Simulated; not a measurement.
# Mg8S7, PBE: a self-consistent calculation at fixed positions

Program: an electronic-structure code (development build), plane waves with its own PAW datasets. The cell is a crystal's, with a point defect. It was generated, and needn't be a real material.

## Input

Lengths are in Å, energies in eV and positions fractional. Keys for the starting density, mixing and convergence are left out.

```yaml
crystal:
  lattice:
    - [0.0, 5.1765272, 5.1765272]
    - [5.1765272, 0.0, 5.1765272]
    - [5.1765272, 5.1765272, 0.0]
  atoms:
    - { symbol: Mg, position: [0.0, 0.0, 0.0] }
    - { symbol: Mg, position: [0.999029445, 0.999029445, 0.500970555], spin: 0.1667 }
    - { symbol: Mg, position: [0.999029445, 0.500970555, 0.999029445], spin: 0.1667 }
    - { symbol: Mg, position: [0.999029445, 0.500970555, 0.500970555], spin: 0.1667 }
    - { symbol: Mg, position: [0.500970555, 0.999029445, 0.999029445], spin: 0.1667 }
    - { symbol: Mg, position: [0.500970555, 0.999029445, 0.500970555], spin: 0.1667 }
    - { symbol: Mg, position: [0.500970555, 0.500970555, 0.999029445], spin: 0.1667 }
    - { symbol: Mg, position: [0.5, 0.5, 0.5] }
    - { symbol: S, position: [0.25, 0.25, 0.25] }
    - { symbol: S, position: [0.25, 0.25, 0.75] }
    - { symbol: S, position: [0.25, 0.75, 0.25] }
    - { symbol: S, position: [0.25, 0.75, 0.75] }
    - { symbol: S, position: [0.75, 0.25, 0.25] }
    - { symbol: S, position: [0.75, 0.25, 0.75] }
    - { symbol: S, position: [0.75, 0.75, 0.25] }
kpoints:
  mp_grid: { grid: [3, 3, 3], shift: [0.0, 0.0, 0.0] }
magnetization:
  spin_polarized: true
scf:
  occupations: { method: fermi_dirac }
hamiltonian:
  pseudopotentials: { kind: paw }
  xc: pbe
basis:
  ecutwfc: 420
total_charge: 1
```

## Result

- Free energy: -21731.4099 eV per cell, -1448.7607 eV per atom (its zero depends on the PAW datasets)
- Energy extrapolated to zero smearing: -21731.3936 eV per cell
- Valence electrons: 121
- k-points at the start of the run: 4
- Spin: collinear, with every site's spin moment under 0.01 μB

Electrons near each atom are the smooth valence density's integral over a sphere (radii in Å: Mg 1.40, S 1.32). The spheres may overlap, only waves up to 11 Å⁻¹ are summed, and the values aren't ionic charges.

| Atom | Electrons |
|---|---|
| Mg 1 | 8.96 |
| Mg 2 | 8.89 |
| Mg 3 | 8.89 |
| Mg 4 | 8.89 |
| Mg 5 | 8.89 |
| Mg 6 | 8.89 |
| Mg 7 | 8.89 |
| Mg 8 | 8.96 |
| S 9 | 5.46 |
| S 10 | 5.44 |
| S 11 | 5.44 |
| S 12 | 5.44 |
| S 13 | 5.44 |
| S 14 | 5.44 |
| S 15 | 5.44 |

Long-wave Fourier components of the smooth valence density, as its integral over the cell times exp(-iG·r), in electrons:

| h k l | d, Å | Re | Im |
|---|---|---|---|
| 0 0 1 | 5.977 | 0.00 | -4.82 |
| 0 1 0 | 5.977 | 0.00 | -4.82 |
| 1 0 0 | 5.977 | 0.00 | -4.82 |
| 1 1 1 | 5.977 | 0.00 | 4.82 |
| 0 1 1 | 5.176 | 4.74 | 0.00 |
| 1 0 1 | 5.176 | 4.74 | 0.00 |
| 1 1 0 | 5.176 | 4.74 | 0.00 |
| 1 2 1 | 3.660 | -3.54 | 0.00 |
| 2 1 1 | 3.660 | -3.54 | 0.00 |
| 0 1 -1 | 3.660 | -3.54 | 0.00 |
| 1 0 -1 | 3.660 | -3.54 | 0.00 |
| 1 1 2 | 3.660 | -3.54 | 0.00 |
| 1 -1 0 | 3.660 | -3.54 | 0.00 |
| 0 1 2 | 3.122 | 0.00 | 2.95 |

This state isn't known to be the ground state.
